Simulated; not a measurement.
# Sr2Bi2Pd6, a composed functional: a self-consistent calculation at fixed positions

Program: an electronic-structure code (development build), plane waves with its own PAW datasets. The cell is a known structure type with other elements put in, at an estimated volume. It was generated, and needn't be a real material.

## Input

Lengths are in Å, energies in eV and positions fractional. Keys for the starting density, mixing and convergence are left out.

```yaml
crystal:
  lattice:
    - [3.21004553, 1.85332014, 5.20832989]
    - [-3.21004553, 1.85332014, 5.20832989]
    - [0.0, -3.70664028, 5.20832989]
  atoms:
    - { symbol: Sr, position: [0.2503, 0.2503, 0.2503] }
    - { symbol: Sr, position: [0.7497, 0.7497, 0.7497] }
    - { symbol: Bi, position: [0.0, 0.0, 0.0] }
    - { symbol: Bi, position: [0.5, 0.5, 0.5] }
    - { symbol: Pd, position: [0.7936, 0.7001, 0.2629] }
    - { symbol: Pd, position: [0.2629, 0.7936, 0.7001] }
    - { symbol: Pd, position: [0.7001, 0.2629, 0.7936] }
    - { symbol: Pd, position: [0.2064, 0.2999, 0.7371] }
    - { symbol: Pd, position: [0.7371, 0.2064, 0.2999] }
    - { symbol: Pd, position: [0.2999, 0.7371, 0.2064] }
kpoints:
  mp_grid: { grid: [4, 4, 4], shift: [0.5, 0.5, 0.5] }
magnetization:
  spin_polarized: false
scf:
  occupations: { method: gaussian, width: 0.0375 }
  lower_state_search: "off"
hamiltonian:
  pseudopotentials: { kind: paw }
  xc: { exchange: { rpbe: 0.27, rpw86: 0.73 }, correlation: pbe }
basis:
  ecutwfc: 420
```

## Result

- Free energy: -74108.4304 eV per cell, -7410.8430 eV per atom (its zero depends on the PAW datasets)
- Energy extrapolated to zero smearing: -74108.4285 eV per cell
- Valence electrons: 158
- k-points at the start of the run: 12
- Spin: not polarised

Electrons near each atom are the smooth valence density's integral over a sphere (radii in Å: Sr 1.40, Bi 1.40, Pd 1.40). The spheres may overlap, only waves up to 11 Å⁻¹ are summed, and the values aren't ionic charges.

| Atom | Electrons |
|---|---|
| Sr 1 | 8.16 |
| Sr 2 | 8.16 |
| Bi 3 | 14.15 |
| Bi 4 | 14.48 |
| Pd 5 | 17.89 |
| Pd 6 | 17.89 |
| Pd 7 | 17.89 |
| Pd 8 | 17.89 |
| Pd 9 | 17.89 |
| Pd 10 | 17.89 |

Long-wave Fourier components of the smooth valence density, as its integral over the cell times exp(-iG·r), in electrons:

| h k l | d, Å | Re | Im |
|---|---|---|---|
| 0 0 1 | 5.238 | -3.72 | 0.00 |
| 0 1 0 | 5.238 | -3.72 | 0.00 |
| 1 0 0 | 5.238 | -3.72 | 0.00 |
| 1 1 1 | 5.208 | 3.94 | 0.00 |
| 0 1 1 | 4.530 | 35.3 | 0.00 |
| 1 0 1 | 4.530 | 35.3 | 0.00 |
| 1 1 0 | 4.530 | 35.3 | 0.00 |
| 1 0 -1 | 3.210 | 0.41 | 0.00 |
| 0 1 -1 | 3.210 | 0.41 | 0.00 |
| 1 -1 0 | 3.210 | 0.41 | 0.00 |
| 1 1 2 | 3.196 | 4.08 | 0.00 |
| 1 2 1 | 3.196 | 4.08 | 0.00 |
| 2 1 1 | 3.196 | 4.08 | 0.00 |
| 1 1 -1 | 2.737 | -0.31 | 0.00 |

This state isn't known to be the ground state.
